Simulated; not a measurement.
# SiPu, a composed functional: a self-consistent calculation at fixed positions

Program: an electronic-structure code (development build), plane waves with its own PAW datasets. The cell is a known structure type with other elements put in, at an estimated volume. It was generated, and needn't be a real material.

## Input

Lengths are in Å, energies in eV and positions fractional. Keys for the starting density, mixing and convergence are left out.

```yaml
crystal:
  lattice:
    - [0.0, 2.838464, 2.838464]
    - [2.838464, 0.0, 2.838464]
    - [2.838464, 2.838464, 0.0]
  atoms:
    - { symbol: Si, position: [0.5, 0.5, 0.5] }
    - { symbol: Pu, position: [0.0, 0.0, 0.0] }
kpoints:
  mp_grid: { grid: [6, 6, 6], shift: [0.0, 0.0, 0.0] }
magnetization:
  spin_polarized: false
scf:
  occupations: { method: fermi_dirac }
  lower_state_search: "off"
hamiltonian:
  pseudopotentials: { kind: paw }
  xc:
    exchange: { pbe: { weight: 1.0, kappa: 0.739, mu: 0.217 } }
    correlation: pbe
basis:
  ecutwfc: 420
```

## Result

- Free energy: -15696.3978 eV per cell, -7848.1989 eV per atom (its zero depends on the PAW datasets)
- Energy extrapolated to zero smearing: -15696.1612 eV per cell
- Valence electrons: 20
- k-points at the start of the run: 16
- Spin: not polarised

Electrons near each atom are the smooth valence density's integral over a sphere (radii in Å: Si 1.40, Pu 1.40). The spheres may overlap, only waves up to 11 Å⁻¹ are summed, and the values aren't ionic charges.

| Atom | Electrons |
|---|---|
| Si 1 | 3.48 |
| Pu 2 | 13.20 |

Long-wave Fourier components of the smooth valence density, as the integral over the cell of the density times exp(-iG·r), in electrons:

| h k l | d, Å | Re | Im |
|---|---|---|---|
| 0 0 1 | 3.278 | 6.77 | 0.00 |
| 0 1 0 | 3.278 | 6.77 | 0.00 |
| 1 0 0 | 3.278 | 6.77 | 0.00 |
| 1 1 1 | 3.278 | 6.77 | 0.00 |
| 0 1 1 | 2.838 | 7.62 | 0.00 |
| 1 0 1 | 2.838 | 7.62 | 0.00 |
| 1 1 0 | 2.838 | 7.62 | 0.00 |
| 1 2 1 | 2.007 | 3.49 | 0.00 |
| 2 1 1 | 2.007 | 3.49 | 0.00 |
| 0 1 -1 | 2.007 | 3.49 | 0.00 |
| 1 0 -1 | 2.007 | 3.49 | 0.00 |
| 1 1 2 | 2.007 | 3.49 | 0.00 |
| 1 -1 0 | 2.007 | 3.49 | 0.00 |
| 0 1 2 | 1.712 | 2.27 | 0.00 |

This state isn't known to be the ground state.
